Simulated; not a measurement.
# B3CdO6, r2SCAN: a self-consistent calculation at fixed positions

Program: an electronic-structure code (development build), plane waves with its own PAW datasets. The cell is a known structure type with other elements put in, then strained and with its atoms displaced. It was generated, and needn't be a real material.

## Input

Lengths are in Å, energies in eV and positions fractional. Keys for the starting density, mixing and convergence are left out.

```yaml
crystal:
  lattice:
    - [3.426771, 2.436138, -0.032293]
    - [3.377615, -2.366081, 0.033163]
    - [1.674818, 0.099417, -6.141055]
  atoms:
    - { symbol: B, position: [0.695759, 0.275092, 0.499792] }
    - { symbol: B, position: [0.283745, 0.205055, 0.297707] }
    - { symbol: B, position: [0.773207, 0.708639, 0.670344] }
    - { symbol: Cd, position: [0.997845, 0.003373, 0.995955] }
    - { symbol: O, position: [0.416094, 0.304663, 0.452406] }
    - { symbol: O, position: [0.701879, 0.590593, 0.543915] }
    - { symbol: O, position: [0.501429, 0.11126, 0.131248] }
    - { symbol: O, position: [0.868053, 0.530883, 0.88976] }
    - { symbol: O, position: [0.808568, 0.015059, 0.702014] }
    - { symbol: O, position: [0.960921, 0.206737, 0.298379] }
kpoints:
  mp_grid: { grid: [5, 5, 3], shift: [0.0, 0.5, 0.5] }
magnetization:
  spin_polarized: false
scf:
  occupations: { method: fermi_dirac }
  lower_state_search: "off"
hamiltonian:
  pseudopotentials: { kind: paw }
  xc: r2scan
basis:
  ecutwfc: 500
```

## Result

- Free energy: -12150.0189 eV per cell, -1215.0019 eV per atom (its zero depends on the PAW datasets)
- Energy extrapolated to zero smearing: -12149.9512 eV per cell
- Valence electrons: 65
- k-points at the start of the run: 38
- Spin: not polarised

Electrons near each atom are the smooth valence density's integral over a sphere (radii in Å: B 1.15, Cd 1.40, O 0.95). The spheres may overlap, only waves up to 11 Å⁻¹ are summed, and the values aren't ionic charges.

| Atom | Electrons |
|---|---|
| B 1 | 6.00 |
| B 2 | 5.79 |
| B 3 | 6.00 |
| Cd 4 | 18.88 |
| O 5 | 6.19 |
| O 6 | 6.30 |
| O 7 | 5.99 |
| O 8 | 5.70 |
| O 9 | 5.98 |
| O 10 | 6.06 |

Long-wave Fourier components of the smooth valence density, as its integral over the cell times exp(-iG·r), in electrons:

| h k l | d, Å | Re | Im |
|---|---|---|---|
| 0 0 1 | 6.140 | 7.72 | -0.42 |
| 1 0 0 | 3.898 | 13.9 | 13.9 |
| 0 1 0 | 3.852 | 14.4 | -11.7 |
| 1 0 1 | 3.593 | 7.85 | 2.17 |
| 0 1 1 | 3.477 | 5.94 | -0.70 |
| 1 1 0 | 3.282 | 7.63 | 0.35 |
| 1 1 1 | 3.274 | 7.86 | -0.04 |
| 0 1 -1 | 3.084 | 26.9 | 5.68 |
| 0 0 2 | 3.070 | 13.9 | 0.38 |
| 1 0 -1 | 3.054 | 25.5 | -6.38 |
| 1 0 2 | 2.652 | 7.57 | 6.81 |
| 1 1 -1 | 2.622 | 9.11 | -0.62 |
| 1 1 2 | 2.610 | 13.8 | 0.54 |
| 0 1 2 | 2.572 | 5.73 | -4.87 |

This state isn't known to be the ground state.
